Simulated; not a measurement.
# CoO2H, a composed functional: a self-consistent calculation at fixed positions

Program: an electronic-structure code (development build), plane waves with its own PAW datasets. The cell is strained, with displaced atoms. It was generated, and needn't be a real material.

## Input

Lengths are in Å, energies in eV and positions fractional. Keys for the starting density, mixing and convergence are left out.

```yaml
crystal:
  lattice:
    - [2.848751, 0.005881, -1.0e-05]
    - [-1.419282, 2.471603, 0.001243]
    - [-1.422693, 0.824102, 4.367412]
  atoms:
    - { symbol: Co, position: [0.970865, 0.988418, 0.989428] }
    - { symbol: O, position: [0.412555, 0.595625, 0.224783] }
    - { symbol: O, position: [0.58769, 0.389874, 0.788017] }
    - { symbol: H, position: [0.518439, 0.501402, 0.496052] }
kpoints:
  mp_grid: { grid: [5, 5, 3], shift: [0, 0, 0] }
magnetization:
  spin_polarized: false
scf:
  occupations: { method: gaussian, width: 0.0649 }
hamiltonian:
  pseudopotentials: { kind: paw }
  xc:
    exchange: pbe
    correlation: pbe
    exx: { coeff: 0.296, omega: 0.206 }
basis:
  ecutwfc: 420
```

## Result

The hybrid ran on the mesh above. Its free energy and density were then corrected to a 7×7×4 mesh, by adding the change that a PBE run showed between the two meshes.

- Free energy: -6274.0478 eV per cell, -1568.5120 eV per atom (its zero depends on the PAW datasets)
- Valence electrons: 30
- k-points at the start of the run: 38
- Spin: not polarised

Electrons near each atom are the smooth valence density's integral over a sphere (radii in Å: Co 1.39, O 0.95, H 0.66). The spheres may overlap, only waves up to 11 Å⁻¹ are summed, and the values aren't ionic charges.

| Atom | Electrons |
|---|---|
| Co 1 | 17.95 |
| O 2 | 5.84 |
| O 3 | 5.87 |
| H 4 | 0.78 |

Long-wave Fourier components of the smooth valence density, as the integral over the cell of the density times exp(-iG·r), in electrons:

| h k l | d, Å | Re | Im |
|---|---|---|---|
| 0 0 1 | 4.367 | 15.7 | 0.83 |
| 0 1 0 | 2.431 | 4.54 | 0.52 |
| 1 0 0 | 2.431 | 3.96 | 2.07 |
| 1 -1 -1 | 2.422 | 4.23 | 0.56 |
| 0 1 1 | 2.316 | 14.1 | 1.50 |
| 1 0 -1 | 2.313 | 13.5 | 1.29 |
| 1 -1 0 | 2.306 | 13.6 | 1.00 |
| 0 0 2 | 2.183 | 4.20 | 1.88 |
| 1 0 1 | 1.974 | 5.40 | 2.49 |
| 0 1 -1 | 1.973 | 5.31 | -0.33 |
| 1 -1 -2 | 1.970 | 5.59 | -0.39 |
| 0 1 2 | 1.800 | 13.2 | 1.59 |
| 1 0 -2 | 1.798 | 13.4 | 0.88 |
| 1 -1 1 | 1.795 | 13.3 | 1.11 |

This state isn't known to be the ground state. Spin polarisation was switched off, and a magnetic state may lie much lower.
